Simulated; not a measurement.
# Ce2VN3, a composed functional: a self-consistent calculation at fixed positions

Program: an electronic-structure code (development build), plane waves with its own PAW datasets. The cell is a known structure type with other elements put in, at an estimated volume. It was generated, and needn't be a real material.

## Input

Lengths are in Å, energies in eV and positions fractional. Keys for the starting density, mixing and convergence are left out.

```yaml
crystal:
  lattice:
    - [0.0, 3.470062, 0.0]
    - [3.777769, 0.0, 0.0]
    - [1.888885, 1.735031, -6.276285]
  atoms:
    - { symbol: Ce, position: [0.35332, 0.35332, 0.29336], spin: 1.0 }
    - { symbol: Ce, position: [0.64668, 0.64668, 0.70664], spin: 1.0 }
    - { symbol: V, position: [0.0, 0.0, 0.0], spin: 2.0 }
    - { symbol: "N", position: [0.0, 0.5, 0.0], spin: 0.0 }
    - { symbol: "N", position: [0.1638, 0.1638, 0.6724], spin: 0.0 }
    - { symbol: "N", position: [0.8362, 0.8362, 0.3276], spin: 0.0 }
kpoints:
  mp_grid: { grid: [5, 5, 3], shift: [0, 0, 0] }
magnetization:
  spin_polarized: true
scf:
  occupations: { method: fermi_dirac, width: 0.0175 }
hamiltonian:
  pseudopotentials: { kind: paw }
  xc:
    exchange: hjs_pbesol
    correlation: pbesol
    exx: { coeff: 0.329, omega: 0.265 }
total_charge: 1
basis:
  ecutwfc: 420
```

## Result

- Free energy: -17101.3483 eV per cell, -2850.2247 eV per atom (its zero depends on the PAW datasets)
- Energy extrapolated to zero smearing: -17101.3476 eV per cell
- Valence electrons: 51
- k-points at the start of the run: 38
- Spin: collinear
- Total spin moment of the cell: about 1.2 μB

Electrons near each atom are the smooth valence density's integral over a sphere (radii in Å: Ce 1.40, V 1.40, N 1.02). The spheres may overlap, only waves up to 11 Å⁻¹ are summed, and the values aren't ionic charges. The spin moments are the program's own, from other spheres that don't overlap.

| Atom | Electrons | Spin moment, μB |
|---|---|---|
| Ce 1 | 9.14 | 0.04 |
| Ce 2 | 9.14 | 0.04 |
| V 3 | 12.90 | 0.86 |
| N 4 | 5.02 | -0.09 |
| N 5 | 4.82 | -0.02 |
| N 6 | 4.82 | -0.02 |

Long-wave Fourier components of the smooth valence density, as its integral over the cell times exp(-iG·r), in electrons:

| h k l | d, Å | Re | Im |
|---|---|---|---|
| 0 0 1 | 6.276 | 6.77 | 0.00 |
| 0 1 0 | 3.618 | 2.41 | 0.00 |
| 0 1 1 | 3.618 | 2.41 | 0.00 |
| 1 0 0 | 3.345 | 9.99 | 0.00 |
| 1 0 1 | 3.345 | 9.99 | 0.00 |
| 0 1 2 | 2.804 | 5.19 | 0.00 |
| 0 1 -1 | 2.804 | 5.19 | 0.00 |
| 1 0 2 | 2.671 | 10.8 | 0.00 |
| 1 0 -1 | 2.671 | 10.8 | 0.00 |
| 1 1 1 | 2.556 | 16.4 | 0.00 |
| 1 -1 0 | 2.556 | 16.4 | 0.00 |
| 1 1 0 | 2.367 | 0.04 | 0.00 |
| 1 -1 1 | 2.367 | 0.04 | 0.00 |
| 1 1 2 | 2.367 | 0.04 | 0.00 |

This state isn't known to be the ground state. An open f shell has many self-consistent states, and a run often ends in a higher one.
